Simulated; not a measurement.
# F6TbCs2H, r2SCAN: a self-consistent calculation at fixed positions

Program: an electronic-structure code (development build), plane waves with its own PAW datasets. The cell is a crystal's, with a point defect. It was generated, and needn't be a real material.

## Input

Lengths are in Å, energies in eV and positions fractional. Keys for the starting density, mixing and convergence are left out.

```yaml
crystal:
  lattice:
    - [0.033228, 4.294255, 4.255156]
    - [4.317633, -0.007404, 4.295787]
    - [4.334347, 4.351601, -0.024118]
  atoms:
    - { symbol: F, position: [0.780778, 0.250485, 0.252029] }
    - { symbol: F, position: [0.206951, 0.777858, 0.223952] }
    - { symbol: F, position: [0.229188, 0.742463, 0.797512] }
    - { symbol: F, position: [0.729451, 0.227263, 0.771369] }
    - { symbol: F, position: [0.247728, 0.265239, 0.717933] }
    - { symbol: F, position: [0.759064, 0.712034, 0.273482] }
    - { symbol: Tb, position: [0.004506, 0.976613, 0.013324] }
    - { symbol: Cs, position: [0.242127, 0.251737, 0.244852] }
    - { symbol: Cs, position: [0.780378, 0.777642, 0.744515] }
    - { symbol: H, position: [0.515816, 0.503805, 0.49218] }
kpoints:
  mp_grid: { grid: [4, 4, 4], shift: [0.0, 0.0, 0.0] }
magnetization:
  spin_polarized: false
scf:
  occupations: { method: fermi_dirac }
  lower_state_search: standard
hamiltonian:
  pseudopotentials: { kind: paw }
  xc: r2scan
basis:
  ecutwfc: 500
```

## Result

- Free energy: -26206.1406 eV per cell, -2620.6141 eV per atom (its zero depends on the PAW datasets)
- Energy extrapolated to zero smearing: -26206.1312 eV per cell
- Valence electrons: 80
- k-points at the start of the run: 36
- Spin: not polarised

Electrons near each atom are the smooth valence density's integral over a sphere (radii in Å: F 0.96, Tb 1.40, Cs 1.40, H 0.66). The spheres may overlap, only waves up to 11 Å⁻¹ are summed, and the values aren't ionic charges.

| Atom | Electrons |
|---|---|
| F 1 | 6.72 |
| F 2 | 6.90 |
| F 3 | 6.81 |
| F 4 | 6.72 |
| F 5 | 6.69 |
| F 6 | 6.70 |
| Tb 7 | 17.70 |
| Cs 8 | 6.74 |
| Cs 9 | 6.74 |
| H 10 | 0.23 |

Long-wave Fourier components of the smooth valence density, as the integral over the cell of the density times exp(-iG·r), in electrons:

| h k l | d, Å | Re | Im |
|---|---|---|---|
| 0 0 1 | 5.012 | 16.0 | -1.53 |
| 0 1 0 | 4.986 | 14.9 | 1.77 |
| 1 1 1 | 4.974 | 13.0 | 1.17 |
| 1 0 0 | 4.924 | 19.3 | -0.26 |
| 1 0 1 | 4.326 | 17.4 | -6.15 |
| 0 1 1 | 4.309 | 17.4 | 4.42 |
| 1 1 0 | 4.287 | 17.2 | 4.80 |
| 1 1 2 | 3.071 | 7.81 | 1.19 |
| 0 1 -1 | 3.068 | 7.69 | 3.72 |
| 1 2 1 | 3.045 | 6.57 | 2.77 |
| 1 -1 0 | 3.035 | 7.24 | -4.69 |
| 1 0 -1 | 3.033 | 7.43 | 1.22 |
| 2 1 1 | 3.022 | 7.13 | -8.14 |
| 1 0 2 | 2.624 | 3.20 | -3.37 |

This state isn't known to be the ground state. Spin polarisation was switched off, and a magnetic state may lie much lower.
